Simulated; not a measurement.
# GeAg2S4Ba, r2SCAN: a self-consistent calculation at fixed positions

Program: an electronic-structure code (development build), plane waves with its own PAW datasets. The cell matches entry 7209358 of the Crystallography Open Database, at 1.025 times its volume per atom.

## Input

Lengths are in Å, energies in eV and positions fractional. Keys for the starting density, mixing and convergence are left out.

```yaml
crystal:
  lattice:
    - [-3.44197988, 3.44197988, 4.04135219]
    - [3.44197988, -3.44197988, 4.04135219]
    - [3.44197988, 3.44197988, -4.04135219]
  atoms:
    - { symbol: Ge, position: [0.5, 0.5, 0.0] }
    - { symbol: Ag, position: [0.75, 0.25, 0.5] }
    - { symbol: Ag, position: [0.25, 0.75, 0.5] }
    - { symbol: S, position: [0.5323, 0.5323, 0.3766] }
    - { symbol: S, position: [0.4677, 0.8443, 0.0] }
    - { symbol: S, position: [0.1557, 0.1557, 0.6234] }
    - { symbol: S, position: [0.8443, 0.4677, 0.0] }
    - { symbol: Ba, position: [0.0, 0.0, 0.0] }
kpoints:
  mp_grid: { grid: [4, 4, 4], shift: [0.5, 0.5, 0.5] }
magnetization:
  spin_polarized: false
scf:
  occupations: { method: fermi_dirac, width: 0.1488 }
  lower_state_search: "off"
hamiltonian:
  pseudopotentials: { kind: paw }
  xc: r2scan
basis:
  ecutwfc: 500
```

## Result

- Free energy: -29105.9642 eV per cell, -3638.2455 eV per atom (its zero depends on the PAW datasets)
- Energy extrapolated to zero smearing: -29105.9634 eV per cell
- Valence electrons: 86
- k-points at the start of the run: 11
- Spin: not polarised

Electrons near each atom are the smooth valence density's integral over a sphere (radii in Å: Ge 1.40, Ag 1.40, S 1.32, Ba 1.40). The spheres may overlap, only waves up to 11 Å⁻¹ are summed, and the values aren't ionic charges.

| Atom | Electrons |
|---|---|
| Ge 1 | 13.35 |
| Ag 2 | 17.96 |
| Ag 3 | 17.96 |
| S 4 | 5.40 |
| S 5 | 5.40 |
| S 6 | 5.40 |
| S 7 | 5.40 |
| Ba 8 | 7.31 |

Long-wave Fourier components of the smooth valence density, as its integral over the cell times exp(-iG·r), in electrons:

| h k l | d, Å | Re | Im |
|---|---|---|---|
| 0 1 -1 | 5.241 | -9.28 | 0.00 |
| 0 1 0 | 5.241 | -9.28 | 0.00 |
| 1 0 0 | 5.241 | -9.28 | 0.00 |
| 1 0 -1 | 5.241 | -9.28 | 0.00 |
| 0 0 1 | 4.868 | -11.6 | 0.00 |
| 1 -1 0 | 4.868 | -11.6 | 0.00 |
| 1 1 -1 | 4.041 | -19.6 | 0.00 |
| 1 -1 1 | 3.442 | 32.9 | 0.00 |
| 1 -1 -1 | 3.442 | 32.9 | 0.00 |
| 0 2 -1 | 3.109 | 38.7 | 8.92 |
| 1 1 0 | 3.109 | 38.7 | -8.92 |
| 1 1 -2 | 3.109 | 38.7 | -8.92 |
| 2 0 -1 | 3.109 | 38.7 | 8.92 |
| 1 0 1 | 2.877 | -4.70 | 5.39 |

This state isn't known to be the ground state.
